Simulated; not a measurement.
# BeK4As2, a composed functional: a self-consistent calculation at fixed positions

Program: an electronic-structure code (development build), plane waves with its own PAW datasets. The cell is disordered. It was generated, and needn't be a real material.

## Input

Lengths are in Å, energies in eV and positions fractional. Keys for the starting density, mixing and convergence are left out.

```yaml
crystal:
  lattice:
    - [6.822886, 0.058411, 0.115281]
    - [1.00253, 7.104294, 0.681694]
    - [-0.962731, 1.462136, 5.561784]
  atoms:
    - { symbol: Be, position: [0.531272, 0.087834, 0.845669] }
    - { symbol: K, position: [0.865542, 0.701629, 0.118459] }
    - { symbol: K, position: [0.391082, 0.369734, 0.296634] }
    - { symbol: As, position: [0.247149, 0.983296, 0.076328] }
    - { symbol: As, position: [0.010547, 0.142415, 0.355756] }
    - { symbol: K, position: [0.861021, 0.345333, 0.755443] }
    - { symbol: K, position: [0.375806, 0.756426, 0.67341] }
kpoints:
  mp_grid: { grid: [3, 3, 4], shift: [0.5, 0.5, 0.5] }
magnetization:
  spin_polarized: false
scf:
  occupations: { method: fermi_dirac, width: 0.0635 }
  lower_state_search: "off"
hamiltonian:
  pseudopotentials: { kind: paw }
  xc: { exchange: r2scan, correlation: pbe }
basis:
  ecutwfc: 500
```

## Result

- Free energy: -15990.0763 eV per cell, -2284.2966 eV per atom (its zero depends on the PAW datasets)
- Energy extrapolated to zero smearing: -15990.0631 eV per cell
- Valence electrons: 68
- k-points at the start of the run: 18
- Spin: not polarised

Electrons near each atom are the smooth valence density's integral over a sphere (radii in Å: Be 1.31, K 1.40, As 1.40). The spheres may overlap, only waves up to 11 Å⁻¹ are summed, and the values aren't ionic charges.

| Atom | Electrons |
|---|---|
| Be 1 | 1.28 |
| K 2 | 7.83 |
| K 3 | 7.84 |
| As 4 | 13.85 |
| As 5 | 13.80 |
| K 6 | 7.86 |
| K 7 | 7.85 |

Long-wave Fourier components of the smooth valence density, as its integral over the cell times exp(-iG·r), in electrons:

| h k l | d, Å | Re | Im |
|---|---|---|---|
| 0 1 0 | 6.692 | 12.6 | -7.36 |
| 1 0 0 | 6.603 | 11.2 | -13.0 |
| 0 0 1 | 5.416 | 4.43 | -13.7 |
| 1 1 0 | 5.281 | 8.98 | -24.9 |
| 0 1 1 | 5.168 | -0.96 | 1.08 |
| 1 0 -1 | 4.689 | 7.33 | 5.70 |
| 1 -1 0 | 4.276 | 4.59 | -4.70 |
| 1 -1 -1 | 4.143 | 3.03 | 3.00 |
| 1 1 1 | 3.999 | -5.34 | 0.16 |
| 1 0 1 | 3.819 | -8.48 | -11.1 |
| 0 1 -1 | 3.642 | 12.1 | 16.8 |
| 1 1 -1 | 3.595 | -12.4 | -4.35 |
| 0 2 1 | 3.421 | 1.06 | -1.99 |
| 0 2 0 | 3.346 | -4.08 | -0.51 |

This state isn't known to be the ground state.
